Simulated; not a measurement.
# Ba2Br2F2, PBE: a self-consistent calculation at fixed positions

Program: an electronic-structure code (development build), plane waves with its own PAW datasets. The cell is a known structure type with other elements put in, then strained and with its atoms displaced. It was generated, and needn't be a real material.

## Input

Lengths are in Å, energies in eV and positions fractional. Keys for the starting density, mixing and convergence are left out.

```yaml
crystal:
  lattice:
    - [4.4788, 0.011009, 0.017042]
    - [0.011009, 4.51359, 0.075484]
    - [0.029155, 0.129138, 7.433932]
  atoms:
    - { symbol: Ba, position: [0.308819, 0.289991, 0.176914] }
    - { symbol: Ba, position: [0.783493, 0.763884, 0.844336] }
    - { symbol: Br, position: [0.228556, 0.212142, 0.66444] }
    - { symbol: Br, position: [0.744837, 0.69921, 0.38103] }
    - { symbol: F, position: [0.716491, 0.252594, 0.008945] }
    - { symbol: F, position: [0.202329, 0.843504, 0.975345] }
kpoints:
  mp_grid: { grid: [4, 4, 3], shift: [0.0, 0.0, 0.0] }
magnetization:
  spin_polarized: false
scf:
  occupations: { method: fermi_dirac }
  lower_state_search: "off"
hamiltonian:
  pseudopotentials: { kind: paw }
  xc: pbe
basis:
  ecutwfc: 420
```

## Result

- Free energy: -19093.5715 eV per cell, -3182.2619 eV per atom (its zero depends on the PAW datasets)
- Energy extrapolated to zero smearing: -19093.5715 eV per cell
- Valence electrons: 48
- k-points at the start of the run: 26
- Spin: not polarised

Electrons near each atom are the smooth valence density's integral over a sphere (radii in Å: Ba 1.40, Br 1.40, F 0.96). The spheres may overlap, only waves up to 11 Å⁻¹ are summed, and the values aren't ionic charges.

| Atom | Electrons |
|---|---|
| Ba 1 | 7.43 |
| Ba 2 | 7.50 |
| Br 3 | 6.13 |
| Br 4 | 6.11 |
| F 5 | 6.76 |
| F 6 | 6.77 |

Long-wave Fourier components of the smooth valence density, as its integral over the cell times exp(-iG·r), in electrons:

| h k l | d, Å | Re | Im |
|---|---|---|---|
| 0 0 1 | 7.431 | 13.8 | 1.30 |
| 0 1 0 | 4.512 | 2.11 | -1.02 |
| 1 0 0 | 4.479 | 0.16 | 0.46 |
| 0 1 1 | 3.916 | 0.02 | 2.58 |
| 1 0 1 | 3.849 | -0.43 | 3.35 |
| 1 0 -1 | 3.823 | 0.64 | -3.40 |
| 0 1 -1 | 3.799 | 6.73 | -4.97 |
| 0 0 2 | 3.715 | 5.41 | 2.30 |
| 1 1 0 | 3.186 | -1.76 | 0.52 |
| 1 -1 0 | 3.171 | 4.70 | -7.81 |
| 1 1 1 | 2.960 | 12.3 | 2.00 |
| 1 -1 -1 | 2.936 | -9.03 | -5.25 |
| 0 1 2 | 2.917 | -9.68 | 1.44 |
| 1 1 -1 | 2.897 | 9.22 | 2.22 |

This state isn't known to be the ground state.
